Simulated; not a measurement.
# CoS4Mo2, PBEsol: a self-consistent calculation at fixed positions

Program: an electronic-structure code (development build), plane waves with its own PAW datasets. The cell is strained, with displaced atoms. It was generated, and needn't be a real material.

## Input

Lengths are in Å, energies in eV and positions fractional. Keys for the starting density, mixing and convergence are left out.

```yaml
crystal:
  lattice:
    - [-0.059447, 3.187614, 0.033016]
    - [3.800429, -1.608822, 5.049344]
    - [2.828937, -0.103725, -5.008204]
  atoms:
    - { symbol: Co, position: [0.028506, 0.015061, 0.002419] }
    - { symbol: S, position: [0.308988, 0.709363, 0.006865] }
    - { symbol: S, position: [0.593749, 0.244768, 0.977925] }
    - { symbol: S, position: [0.06256, 0.193854, 0.450645] }
    - { symbol: S, position: [0.863005, 0.803775, 0.559258] }
    - { symbol: Mo, position: [0.238379, 0.535755, 0.30207] }
    - { symbol: Mo, position: [0.769674, 0.48371, 0.718967] }
kpoints:
  mp_grid: { grid: [6, 3, 4], shift: [0.0, 0.0, 0.0] }
magnetization:
  spin_polarized: false
scf:
  occupations: { method: gaussian, width: 0.0153 }
  lower_state_search: "off"
hamiltonian:
  pseudopotentials: { kind: paw }
  xc: pbesol
basis:
  ecutwfc: 420
```

## Result

- Free energy: -18430.9562 eV per cell, -2632.9937 eV per atom (its zero depends on the PAW datasets)
- Energy extrapolated to zero smearing: -18430.9559 eV per cell
- Valence electrons: 69
- k-points at the start of the run: 38
- Spin: not polarised

Electrons near each atom are the smooth valence density's integral over a sphere (radii in Å: Co 1.39, S 1.32, Mo 1.40). The spheres may overlap, only waves up to 11 Å⁻¹ are summed, and the values aren't ionic charges.

| Atom | Electrons |
|---|---|
| Co 1 | 17.08 |
| S 2 | 5.81 |
| S 3 | 5.65 |
| S 4 | 5.44 |
| S 5 | 5.56 |
| Mo 6 | 12.87 |
| Mo 7 | 13.05 |

Long-wave Fourier components of the smooth valence density, as its integral over the cell times exp(-iG·r), in electrons:

| h k l | d, Å | Re | Im |
|---|---|---|---|
| 0 1 0 | 5.774 | -5.38 | -0.20 |
| 0 0 1 | 5.256 | 9.83 | 0.85 |
| 0 1 -1 | 5.032 | 15.4 | -1.37 |
| 0 1 1 | 3.281 | 16.1 | -2.28 |
| 0 2 -1 | 3.119 | 13.8 | -3.36 |
| 1 -1 0 | 3.088 | 9.11 | -0.88 |
| 1 0 0 | 3.054 | 15.0 | -2.36 |
| 0 2 0 | 2.887 | 17.7 | -5.55 |
| 0 1 -2 | 2.870 | 23.0 | -0.01 |
| 1 0 -1 | 2.828 | 20.6 | -2.88 |
| 1 -1 1 | 2.745 | 20.6 | -2.74 |
| 0 0 2 | 2.628 | 7.35 | 1.38 |
| 1 -1 -1 | 2.587 | -6.08 | -3.21 |
| 0 2 -2 | 2.516 | -7.75 | -2.88 |

This state isn't known to be the ground state.
